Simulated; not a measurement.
# Ga6La2Pd4, a composed functional: a self-consistent calculation at fixed positions

Program: an electronic-structure code (development build), plane waves with its own PAW datasets. The cell is strained, with displaced atoms. It was generated, and needn't be a real material.

## Input

Lengths are in Å, energies in eV and positions fractional. Keys for the starting density, mixing and convergence are left out.

```yaml
crystal:
  lattice:
    - [5.404703, 0.07656, -0.089432]
    - [-2.706292, 4.584452, 4.195469]
    - [2.565805, -4.752595, 4.291432]
  atoms:
    - { symbol: Ga, position: [0.538681, 0.258856, 0.240787] }
    - { symbol: Ga, position: [0.514621, 0.772578, 0.756667] }
    - { symbol: Ga, position: [0.468151, 0.446515, 0.002875] }
    - { symbol: Ga, position: [0.403864, 0.964765, 0.505553] }
    - { symbol: Ga, position: [0.021782, 0.52232, 0.953642] }
    - { symbol: Ga, position: [0.024473, 0.027391, 0.48359] }
    - { symbol: La, position: [0.98253, 0.015197, 0.981005] }
    - { symbol: La, position: [0.974982, 0.482965, 0.492942] }
    - { symbol: Pd, position: [0.368365, 0.826475, 0.096515] }
    - { symbol: Pd, position: [0.297851, 0.266661, 0.662537] }
    - { symbol: Pd, position: [0.738087, 0.686187, 0.337475] }
    - { symbol: Pd, position: [0.621421, 0.146704, 0.827267] }
kpoints:
  mp_grid: { grid: [4, 3, 3], shift: [0.0, 0.0, 0.5] }
magnetization:
  spin_polarized: false
scf:
  occupations: { method: cold, width: 0.0226 }
  lower_state_search: "off"
hamiltonian:
  pseudopotentials: { kind: paw }
  xc:
    exchange: { pbe: { weight: 1.0, kappa: 0.648, mu: 0.1808 } }
    correlation: pbe
basis:
  ecutwfc: 420
```

## Result

- Free energy: -62764.3662 eV per cell, -5230.3638 eV per atom (its zero depends on the PAW datasets)
- Energy extrapolated to zero smearing: -62764.3661 eV per cell
- Valence electrons: 172
- k-points at the start of the run: 19
- Spin: not polarised

Electrons near each atom are the smooth valence density's integral over a sphere (radii in Å: Ga 1.40, La 1.40, Pd 1.40). The spheres may overlap, only waves up to 11 Å⁻¹ are summed, and the values aren't ionic charges.

| Atom | Electrons |
|---|---|
| Ga 1 | 12.20 |
| Ga 2 | 12.56 |
| Ga 3 | 12.23 |
| Ga 4 | 12.42 |
| Ga 5 | 12.20 |
| Ga 6 | 12.59 |
| La 7 | 8.35 |
| La 8 | 8.29 |
| Pd 9 | 17.60 |
| Pd 10 | 17.75 |
| Pd 11 | 17.37 |
| Pd 12 | 17.61 |

Long-wave Fourier components of the smooth valence density, as its integral over the cell times exp(-iG·r), in electrons:

| h k l | d, Å | Re | Im |
|---|---|---|---|
| 0 0 1 | 6.423 | 4.68 | 8.11 |
| 0 1 0 | 6.179 | 10.6 | -3.19 |
| 1 0 0 | 4.740 | -32.3 | -6.14 |
| 0 1 -1 | 4.703 | -34.5 | -4.24 |
| 1 -1 1 | 4.630 | -39.5 | 3.43 |
| 1 -1 0 | 4.623 | -2.40 | -10.3 |
| 1 0 1 | 4.490 | -2.08 | -4.79 |
| 0 1 1 | 4.239 | 4.07 | 9.95 |
| 1 0 -1 | 3.373 | -21.6 | 3.64 |
| 1 1 0 | 3.251 | -14.4 | -4.02 |
| 1 -1 2 | 3.244 | -0.41 | -0.52 |
| 1 -1 -1 | 3.238 | -3.04 | 14.0 |
| 1 -2 1 | 3.226 | -4.95 | 16.3 |
| 0 0 2 | 3.211 | 12.2 | 5.94 |

This state isn't known to be the ground state.
